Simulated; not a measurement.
# Sr4Si2, PBE: a self-consistent calculation at fixed positions

Program: an electronic-structure code (development build), plane waves with its own PAW datasets. The cell is a known structure type with other elements put in, at an estimated volume. It was generated, and needn't be a real material.

## Input

Lengths are in Å, energies in eV and positions fractional. Keys for the starting density, mixing and convergence are left out.

```yaml
crystal:
  lattice:
    - [0.0, 4.742849, 0.0]
    - [4.742849, 0.0, 0.0]
    - [2.371424, 2.371424, -8.251627]
  atoms:
    - { symbol: Sr, position: [0.5, 0.0, 0.0] }
    - { symbol: Sr, position: [0.0, 0.5, 0.0] }
    - { symbol: Sr, position: [0.32825, 0.32825, 0.3435] }
    - { symbol: Sr, position: [0.67175, 0.67175, 0.6565] }
    - { symbol: Si, position: [0.13666, 0.13666, 0.72668] }
    - { symbol: Si, position: [0.86334, 0.86334, 0.27332] }
kpoints:
  mp_grid: { grid: [4, 4, 2], shift: [0.0, 0.0, 0.0] }
magnetization:
  spin_polarized: false
scf:
  occupations: { method: fermi_dirac, width: 0.1288 }
  lower_state_search: "off"
hamiltonian:
  pseudopotentials: { kind: paw }
  xc: pbe
basis:
  ecutwfc: 420
```

## Result

- Free energy: -15449.3224 eV per cell, -2574.8871 eV per atom (its zero depends on the PAW datasets)
- Energy extrapolated to zero smearing: -15449.1808 eV per cell
- Valence electrons: 48
- k-points at the start of the run: 14
- Spin: not polarised

Electrons near each atom are the smooth valence density's integral over a sphere (radii in Å: Sr 1.40, Si 1.40). The spheres may overlap, only waves up to 11 Å⁻¹ are summed, and the values aren't ionic charges.

| Atom | Electrons |
|---|---|
| Sr 1 | 8.15 |
| Sr 2 | 8.15 |
| Sr 3 | 8.03 |
| Sr 4 | 8.03 |
| Si 5 | 3.10 |
| Si 6 | 3.10 |

Long-wave Fourier components of the smooth valence density, as its integral over the cell times exp(-iG·r), in electrons:

| h k l | d, Å | Re | Im |
|---|---|---|---|
| 0 0 1 | 8.252 | 6.81 | 0.00 |
| 1 0 0 | 4.558 | -3.07 | 0.00 |
| 0 1 0 | 4.558 | -3.07 | 0.00 |
| 0 1 1 | 4.558 | -3.07 | 0.00 |
| 1 0 1 | 4.558 | -3.07 | 0.00 |
| 0 0 2 | 4.126 | 3.51 | 0.00 |
| 0 1 2 | 3.592 | 8.19 | 0.00 |
| 0 1 -1 | 3.592 | 8.19 | 0.00 |
| 1 0 2 | 3.592 | 8.19 | 0.00 |
| 1 0 -1 | 3.592 | 8.19 | 0.00 |
| 1 1 1 | 3.354 | 2.95 | 0.00 |
| 1 -1 0 | 3.354 | 2.96 | 0.00 |
| 1 1 0 | 3.107 | -15.2 | 0.00 |
| 1 1 2 | 3.107 | -15.2 | 0.00 |

This state isn't known to be the ground state.
